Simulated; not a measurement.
# MoSn3, r2SCAN: a self-consistent calculation at fixed positions

Program: an electronic-structure code (development build), plane waves with its own PAW datasets. The cell is a known structure type with other elements put in, at an estimated volume. It was generated, and needn't be a real material.

## Input

Lengths are in Å, energies in eV and positions fractional. Keys for the starting density, mixing and convergence are left out.

```yaml
crystal:
  lattice:
    - [4.485662, 0.0, 0.0]
    - [0.0, 4.485662, 0.0]
    - [0.0, 0.0, 4.485662]
  atoms:
    - { symbol: Mo, position: [0.0, 0.0, 0.0] }
    - { symbol: Sn, position: [0.0, 0.5, 0.5] }
    - { symbol: Sn, position: [0.5, 0.0, 0.5] }
    - { symbol: Sn, position: [0.5, 0.5, 0.0] }
kpoints:
  mp_grid: { grid: [4, 4, 4], shift: [0.0, 0.0, 0.0] }
magnetization:
  spin_polarized: false
scf:
  occupations: { method: fermi_dirac }
  lower_state_search: "off"
hamiltonian:
  pseudopotentials: { kind: paw }
  xc: r2scan
basis:
  ecutwfc: 500
```

## Result

- Free energy: -23080.4389 eV per cell, -5770.1097 eV per atom (its zero depends on the PAW datasets)
- Energy extrapolated to zero smearing: -23080.3715 eV per cell
- Valence electrons: 56
- k-points at the start of the run: 10
- Spin: not polarised

Electrons near each atom are the smooth valence density's integral over a sphere (radii in Å: Mo 1.40, Sn 1.40). The spheres may overlap, only waves up to 11 Å⁻¹ are summed, and the values aren't ionic charges.

| Atom | Electrons |
|---|---|
| Mo 1 | 12.35 |
| Sn 2 | 12.23 |
| Sn 3 | 12.23 |
| Sn 4 | 12.23 |

Long-wave Fourier components of the smooth valence density, as its integral over the cell times exp(-iG·r), in electrons:

| h k l | d, Å | Re | Im |
|---|---|---|---|
| 0 0 1 | 4.486 | -0.10 | 0.00 |
| 0 1 0 | 4.486 | -0.10 | 0.00 |
| 1 0 0 | 4.486 | -0.10 | 0.00 |
| 0 1 1 | 3.172 | -0.43 | 0.00 |
| 0 1 -1 | 3.172 | -0.43 | 0.00 |
| 1 0 1 | 3.172 | -0.43 | 0.00 |
| 1 0 -1 | 3.172 | -0.43 | 0.00 |
| 1 1 0 | 3.172 | -0.43 | 0.00 |
| 1 -1 0 | 3.172 | -0.43 | 0.00 |
| 1 1 1 | 2.590 | 27.7 | 0.00 |
| 1 1 -1 | 2.590 | 27.7 | 0.00 |
| 1 -1 1 | 2.590 | 27.7 | 0.00 |
| 1 -1 -1 | 2.590 | 27.7 | 0.00 |
| 0 0 2 | 2.243 | 23.4 | 0.00 |

This state isn't known to be the ground state.
